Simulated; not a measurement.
# NiBaTb2O5, PBE: a self-consistent calculation at fixed positions

Program: an electronic-structure code (development build), plane waves with its own PAW datasets. The cell is a slab in vacuum. It was generated, and needn't be a real material.

## Input

Lengths are in Å, energies in eV and positions fractional. Keys for the starting density, mixing and convergence are left out.

```yaml
crystal:
  lattice:
    - [5.508424, 0.0, 0.0]
    - [2.698994, -8.003203, 0.0]
    - [0.0, 0.0, 11.561105]
  atoms:
    - { symbol: Ni, position: [0.436559, 0.087561, 0.061669] }
    - { symbol: Ba, position: [0.834638, 0.286997, 0.18143] }
    - { symbol: Tb, position: [0.599128, 0.743792, 0.086794] }
    - { symbol: Tb, position: [0.294158, 0.44366, 0.033592] }
    - { symbol: O, position: [0.947554, 0.58746, 0.166563] }
    - { symbol: O, position: [0.444679, 0.592285, 0.163139] }
    - { symbol: O, position: [0.78774, 0.924396, 0.170519] }
    - { symbol: O, position: [0.314529, 0.93243, 0.182624] }
    - { symbol: O, position: [0.374844, 0.271793, 0.181849] }
kpoints:
  mp_grid: { grid: [4, 3, 1], shift: [0.5, 0.5, 0.0] }
magnetization:
  spin_polarized: false
scf:
  occupations: { method: fermi_dirac }
  lower_state_search: "off"
hamiltonian:
  pseudopotentials: { kind: paw }
  xc: pbe
basis:
  ecutwfc: 420
```

## Result

- Free energy: -34500.9355 eV per cell, -3833.4373 eV per atom (its zero depends on the PAW datasets)
- Energy extrapolated to zero smearing: -34500.1209 eV per cell
- Valence electrons: 96
- k-points at the start of the run: 6
- Spin: not polarised

Electrons near each atom are the smooth valence density's integral over a sphere (radii in Å: Ni 1.38, Ba 1.40, Tb 1.40, O 0.95). The spheres may overlap, only waves up to 11 Å⁻¹ are summed, and the values aren't ionic charges.

| Atom | Electrons |
|---|---|
| Ni 1 | 17.32 |
| Ba 2 | 7.34 |
| Tb 3 | 17.35 |
| Tb 4 | 16.99 |
| O 5 | 5.49 |
| O 6 | 5.62 |
| O 7 | 5.32 |
| O 8 | 5.40 |
| O 9 | 5.54 |

Long-wave Fourier components of the smooth valence density, as its integral over the cell times exp(-iG·r), in electrons:

| h k l | d, Å | Re | Im |
|---|---|---|---|
| 0 0 1 | 11.561 | 67.0 | -54.8 |
| 0 1 0 | 8.003 | -4.13 | -0.01 |
| 0 1 1 | 6.580 | -1.69 | -0.12 |
| 0 1 -1 | 6.580 | -6.11 | 0.46 |
| 0 0 2 | 5.781 | 13.1 | -61.3 |
| 1 0 0 | 5.220 | -33.2 | -10.4 |
| 1 1 0 | 5.197 | -25.7 | 4.85 |
| 1 0 1 | 4.757 | -28.2 | 2.90 |
| 1 0 -1 | 4.757 | -28.9 | -25.5 |
| 1 1 1 | 4.740 | -25.2 | 17.1 |
| 1 1 -1 | 4.740 | -20.1 | -4.17 |
| 0 1 2 | 4.686 | 2.17 | -3.03 |
| 0 1 -2 | 4.686 | -9.07 | -1.13 |
| 0 2 0 | 4.002 | 4.90 | -3.15 |

This state isn't known to be the ground state.
